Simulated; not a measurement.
# CdO2Cl2, r2SCAN: a self-consistent calculation at fixed positions

Program: an electronic-structure code (development build), plane waves with its own PAW datasets. The cell is a known structure type with other elements put in, at an estimated volume. It was generated, and needn't be a real material.

## Input

Lengths are in Å, energies in eV and positions fractional. Keys for the starting density, mixing and convergence are left out.

```yaml
crystal:
  lattice:
    - [-3.938406, 0.0, 0.0]
    - [0.0, -4.122522, 4.067436]
    - [0.0, 4.122522, 4.067436]
  atoms:
    - { symbol: Cd, position: [0.0, 0.0, 0.0] }
    - { symbol: O, position: [0.0, 0.75, 0.25] }
    - { symbol: O, position: [0.0, 0.25, 0.75] }
    - { symbol: Cl, position: [0.5, 0.226, 0.226] }
    - { symbol: Cl, position: [0.5, 0.774, 0.774] }
kpoints:
  mp_grid: { grid: [5, 3, 3], shift: [0.0, 0.5, 0.5] }
magnetization:
  spin_polarized: false
scf:
  occupations: { method: gaussian, width: 0.0236 }
  lower_state_search: "off"
hamiltonian:
  pseudopotentials: { kind: paw }
  xc: r2scan
basis:
  ecutwfc: 500
```

## Result

- Free energy: -11562.8364 eV per cell, -2312.5673 eV per atom (its zero depends on the PAW datasets)
- Energy extrapolated to zero smearing: -11562.8330 eV per cell
- Valence electrons: 46
- k-points at the start of the run: 12
- Spin: not polarised

Electrons near each atom are the smooth valence density's integral over a sphere (radii in Å: Cd 1.40, O 0.95, Cl 1.28). The spheres may overlap, only waves up to 11 Å⁻¹ are summed, and the values aren't ionic charges.

| Atom | Electrons |
|---|---|
| Cd 1 | 18.71 |
| O 2 | 5.24 |
| O 3 | 5.24 |
| Cl 4 | 6.01 |
| Cl 5 | 6.01 |

Long-wave Fourier components of the smooth valence density, as its integral over the cell times exp(-iG·r), in electrons:

| h k l | d, Å | Re | Im |
|---|---|---|---|
| 0 0 1 | 5.791 | 19.2 | 0.00 |
| 0 1 0 | 5.791 | 19.2 | 0.00 |
| 0 1 -1 | 4.122 | 15.0 | 0.00 |
| 0 1 1 | 4.067 | 16.6 | 0.00 |
| 1 0 0 | 3.938 | 16.0 | 0.00 |
| 1 0 1 | 3.257 | 12.8 | 0.00 |
| 1 0 -1 | 3.257 | 12.8 | 0.00 |
| 1 1 0 | 3.257 | 12.8 | 0.00 |
| 1 -1 0 | 3.257 | 12.8 | 0.00 |
| 0 0 2 | 2.895 | -1.48 | 0.00 |
| 0 2 0 | 2.895 | -1.48 | 0.00 |
| 1 1 -1 | 2.848 | -1.75 | 0.00 |
| 1 -1 1 | 2.848 | -1.75 | 0.00 |
| 1 1 1 | 2.829 | 27.1 | 0.00 |

This state isn't known to be the ground state.
